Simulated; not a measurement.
# Ti2Ge2La2, PBE: a self-consistent calculation at fixed positions

Program: an electronic-structure code (development build), plane waves with its own PAW datasets. The cell is a known structure type with other elements put in, at an estimated volume. It was generated, and needn't be a real material.

## Input

Lengths are in Å, energies in eV and positions fractional. Keys for the starting density, mixing and convergence are left out.

```yaml
crystal:
  lattice:
    - [4.22137, 0.0, 0.0]
    - [0.0, 4.22137, 0.0]
    - [0.0, 0.0, 8.048334]
  atoms:
    - { symbol: Ti, position: [0.75, 0.25, 0.0] }
    - { symbol: Ti, position: [0.25, 0.75, 0.0] }
    - { symbol: Ge, position: [0.25, 0.25, 0.225] }
    - { symbol: Ge, position: [0.75, 0.75, 0.775] }
    - { symbol: La, position: [0.25, 0.25, 0.652] }
    - { symbol: La, position: [0.75, 0.75, 0.348] }
kpoints:
  mp_grid: { grid: [4, 4, 3], shift: [0.5, 0.5, 0.5] }
magnetization:
  spin_polarized: false
scf:
  occupations: { method: methfessel_paxton, width: 0.026 }
  lower_state_search: "off"
hamiltonian:
  pseudopotentials: { kind: paw }
  xc: pbe
basis:
  ecutwfc: 420
```

## Result

- Free energy: -26093.1732 eV per cell, -4348.8622 eV per atom (its zero depends on the PAW datasets)
- Energy extrapolated to zero smearing: -26093.1733 eV per cell
- Valence electrons: 74
- k-points at the start of the run: 6
- Spin: not polarised

Electrons near each atom are the smooth valence density's integral over a sphere (radii in Å: Ti 1.40, Ge 1.40, La 1.40). The spheres may overlap, only waves up to 11 Å⁻¹ are summed, and the values aren't ionic charges.

| Atom | Electrons |
|---|---|
| Ti 1 | 10.74 |
| Ti 2 | 10.74 |
| Ge 3 | 13.12 |
| Ge 4 | 13.12 |
| La 5 | 8.24 |
| La 6 | 8.24 |

Long-wave Fourier components of the smooth valence density, as its integral over the cell times exp(-iG·r), in electrons:

| h k l | d, Å | Re | Im |
|---|---|---|---|
| 0 0 1 | 8.048 | 15.5 | 0.00 |
| 0 0 2 | 4.024 | -7.82 | 0.00 |
| 0 1 1 | 3.738 | -12.5 | 0.00 |
| 0 1 -1 | 3.738 | 12.5 | 0.00 |
| 1 0 1 | 3.738 | -12.5 | 0.00 |
| 1 0 -1 | 3.738 | 12.5 | 0.00 |
| 1 1 0 | 2.985 | -12.9 | 0.00 |
| 1 -1 0 | 2.985 | 12.9 | 0.00 |
| 0 1 2 | 2.913 | -12.9 | 0.00 |
| 0 1 -2 | 2.913 | 12.9 | 0.00 |
| 1 0 2 | 2.913 | -12.9 | 0.00 |
| 1 0 -2 | 2.913 | 12.9 | 0.00 |
| 1 1 1 | 2.799 | 14.8 | 0.00 |
| 1 1 -1 | 2.799 | 14.8 | 0.00 |

This state isn't known to be the ground state.
